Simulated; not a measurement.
# Au2Ca2Sb, r2SCAN: a self-consistent calculation at fixed positions

Program: an electronic-structure code (development build), plane waves with its own PAW datasets. The cell is a crystal's, with a point defect. It was generated, and needn't be a real material.

## Input

Lengths are in Å, energies in eV and positions fractional. Keys for the starting density, mixing and convergence are left out.

```yaml
crystal:
  lattice:
    - [2.307134, 3.932822, -0.021733]
    - [-2.346722, 3.955678, 0.034157]
    - [-0.094515, 0.01213, 7.745823]
  atoms:
    - { symbol: Au, position: [0.309733, 0.385656, 0.259741] }
    - { symbol: Au, position: [0.680074, 0.672473, 0.747699] }
    - { symbol: Ca, position: [0.0465, 0.037304, 0.012747] }
    - { symbol: Ca, position: [0.089653, 0.914178, 0.53374] }
    - { symbol: Sb, position: [0.318293, 0.272383, 0.747888] }
kpoints:
  mp_grid: { grid: [5, 5, 3], shift: [0.0, 0.5, 0.5] }
magnetization:
  spin_polarized: false
scf:
  occupations: { method: fermi_dirac, width: 0.1256 }
  lower_state_search: "off"
hamiltonian:
  pseudopotentials: { kind: paw }
  xc: r2scan
basis:
  ecutwfc: 500
```

## Result

- Free energy: -36471.8142 eV per cell, -7294.3628 eV per atom (its zero depends on the PAW datasets)
- Energy extrapolated to zero smearing: -36471.7659 eV per cell
- Valence electrons: 73
- k-points at the start of the run: 38
- Spin: not polarised

Electrons near each atom are the smooth valence density's integral over a sphere (radii in Å: Au 1.40, Ca 1.40, Sb 1.40). The spheres may overlap, only waves up to 11 Å⁻¹ are summed, and the values aren't ionic charges.

| Atom | Electrons |
|---|---|
| Au 1 | 17.78 |
| Au 2 | 18.10 |
| Ca 3 | 8.37 |
| Ca 4 | 8.46 |
| Sb 5 | 13.47 |

Long-wave Fourier components of the smooth valence density, as its integral over the cell times exp(-iG·r), in electrons:

| h k l | d, Å | Re | Im |
|---|---|---|---|
| 0 0 1 | 7.744 | -1.37 | 14.7 |
| 0 1 0 | 4.025 | -6.75 | -5.68 |
| 1 0 0 | 3.990 | -3.68 | -16.0 |
| 1 1 0 | 3.944 | -10.0 | 4.33 |
| 0 0 2 | 3.872 | -26.1 | -2.82 |
| 0 1 1 | 3.605 | -9.90 | -1.04 |
| 1 0 -1 | 3.575 | 16.0 | 6.55 |
| 0 1 -1 | 3.539 | 12.9 | -7.30 |
| 1 0 1 | 3.520 | -13.4 | -2.15 |
| 1 1 1 | 3.519 | 17.3 | -14.7 |
| 1 1 -1 | 3.510 | -17.7 | 7.35 |
| 0 1 2 | 2.822 | 25.8 | 3.50 |
| 1 0 -2 | 2.806 | 21.3 | 6.66 |
| 1 1 2 | 2.767 | 24.4 | -11.6 |

This state isn't known to be the ground state.
